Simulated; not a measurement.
# Y2Zn4, PBE: a self-consistent calculation at fixed positions

Program: an electronic-structure code (development build), plane waves with its own PAW datasets. The cell is a known structure type with other elements put in, at an estimated volume. It was generated, and needn't be a real material.

## Input

Lengths are in Å, energies in eV and positions fractional. Keys for the starting density, mixing and convergence are left out.

```yaml
crystal:
  lattice:
    - [-2.337623, 3.812884, 3.825113]
    - [4.675246, 0.0, 0.0]
    - [2.337623, 3.812884, -3.825113]
  atoms:
    - { symbol: "Y", position: [0.302, 0.052, 0.198] }
    - { symbol: "Y", position: [0.698, 0.948, 0.802] }
    - { symbol: Zn, position: [0.274, 0.335, 0.604] }
    - { symbol: Zn, position: [0.896, 0.335, 0.226] }
    - { symbol: Zn, position: [0.726, 0.665, 0.396] }
    - { symbol: Zn, position: [0.104, 0.665, 0.774] }
kpoints:
  mp_grid: { grid: [4, 5, 4], shift: [0.0, 0.5, 0.0] }
magnetization:
  spin_polarized: false
scf:
  occupations: { method: gaussian, width: 0.0434 }
  lower_state_search: "off"
hamiltonian:
  pseudopotentials: { kind: paw }
  xc: pbe
basis:
  ecutwfc: 420
```

## Result

- Free energy: -20975.4724 eV per cell, -3495.9121 eV per atom (its zero depends on the PAW datasets)
- Energy extrapolated to zero smearing: -20975.4704 eV per cell
- Valence electrons: 70
- k-points at the start of the run: 27
- Spin: not polarised

Electrons near each atom are the smooth valence density's integral over a sphere (radii in Å: Y 1.40, Zn 1.40). The spheres may overlap, only waves up to 11 Å⁻¹ are summed, and the values aren't ionic charges.

| Atom | Electrons |
|---|---|
| Y 1 | 8.73 |
| Y 2 | 8.73 |
| Zn 3 | 11.19 |
| Zn 4 | 11.19 |
| Zn 5 | 11.19 |
| Zn 6 | 11.19 |

Long-wave Fourier components of the smooth valence density, as its integral over the cell times exp(-iG·r), in electrons:

| h k l | d, Å | Re | Im |
|---|---|---|---|
| 1 0 0 | 5.401 | 8.32 | 0.00 |
| 0 0 1 | 5.401 | -8.32 | 0.00 |
| 0 1 0 | 3.989 | -6.76 | 0.00 |
| 1 -1 -1 | 3.989 | -6.75 | 0.00 |
| 1 0 -1 | 3.825 | -7.77 | 0.00 |
| 1 0 1 | 3.813 | 14.3 | 0.00 |
| 2 -1 -1 | 2.760 | -16.2 | 0.00 |
| 0 1 -1 | 2.760 | 16.2 | 0.00 |
| 1 1 0 | 2.760 | -16.2 | 0.00 |
| 1 -1 -2 | 2.760 | 16.2 | 0.00 |
| 1 1 1 | 2.756 | -20.5 | 0.00 |
| 0 1 2 | 2.756 | -20.5 | 0.00 |
| 2 -1 0 | 2.756 | -20.5 | 0.00 |
| 1 -1 1 | 2.756 | -20.5 | 0.00 |

This state isn't known to be the ground state.
